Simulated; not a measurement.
# TaCuN2, a composed functional: a self-consistent calculation at fixed positions

Program: an electronic-structure code (development build), plane waves with its own PAW datasets. The cell is a slab in vacuum. It was generated, and needn't be a real material.

## Input

Lengths are in Å, energies in eV and positions fractional. Keys for the starting density, mixing and convergence are left out.

```yaml
crystal:
  lattice:
    - [3.099575, 0.0, 0.0]
    - [0.006415, 6.791532, 0.0]
    - [0.0, 0.0, 18.21955229]
  atoms:
    - { symbol: Ta, position: [0.891565, 0.450738, 0.4747999] }
    - { symbol: Cu, position: [0.85985, 0.946273, 0.46653177] }
    - { symbol: "N", position: [0.870138, 0.20898, 0.5173926] }
    - { symbol: "N", position: [0.362688, 0.477727, 0.53346823] }
kpoints:
  mp_grid: { grid: [6, 3, 1], shift: [0.5, 0.5, 0.0] }
magnetization:
  spin_polarized: false
scf:
  occupations: { method: fermi_dirac, width: 0.0145 }
  lower_state_search: "off"
hamiltonian:
  pseudopotentials: { kind: paw }
  xc:
    exchange: { pbe: { weight: 1.0, kappa: 1.12, mu: 0.1601 } }
    correlation: pbesol
efield:
  axis: 3
  dipole_correction: true
basis:
  ecutwfc: 420
```

## Result

- Free energy: -17229.6630 eV per cell, -4307.4157 eV per atom (its zero depends on the PAW datasets)
- Energy extrapolated to zero smearing: -17229.6624 eV per cell
- Valence electrons: 42
- k-points at the start of the run: 9
- Spin: not polarised

Electrons near each atom are the smooth valence density's integral over a sphere (radii in Å: Ta 1.40, Cu 1.40, N 1.02). The spheres may overlap, only waves up to 11 Å⁻¹ are summed, and the values aren't ionic charges.

| Atom | Electrons |
|---|---|
| Ta 1 | 12.15 |
| Cu 2 | 18.10 |
| N 3 | 4.74 |
| N 4 | 4.93 |

Long-wave Fourier components of the smooth valence density, as the integral over the cell of the density times exp(-iG·r), in electrons:

| h k l | d, Å | Re | Im |
|---|---|---|---|
| 0 0 1 | 18.220 | -40.7 | -4.27 |
| 0 0 2 | 9.110 | 37.1 | 8.02 |
| 0 1 0 | 6.792 | 2.99 | -2.61 |
| 0 1 1 | 6.364 | -1.55 | -0.17 |
| 0 1 -1 | 6.364 | -4.33 | 5.36 |
| 0 0 3 | 6.073 | -31.7 | -10.9 |
| 0 1 2 | 5.445 | 0.12 | 2.77 |
| 0 1 -2 | 5.445 | 5.42 | -7.88 |
| 0 0 4 | 4.555 | 25.3 | 12.9 |
| 0 1 3 | 4.527 | 1.27 | -4.99 |
| 0 1 -3 | 4.527 | -6.12 | 9.98 |
| 0 1 4 | 3.783 | -2.58 | 6.67 |
| 0 1 -4 | 3.783 | 6.32 | -11.5 |
| 0 0 5 | 3.644 | -18.7 | -14.0 |

This state isn't known to be the ground state.
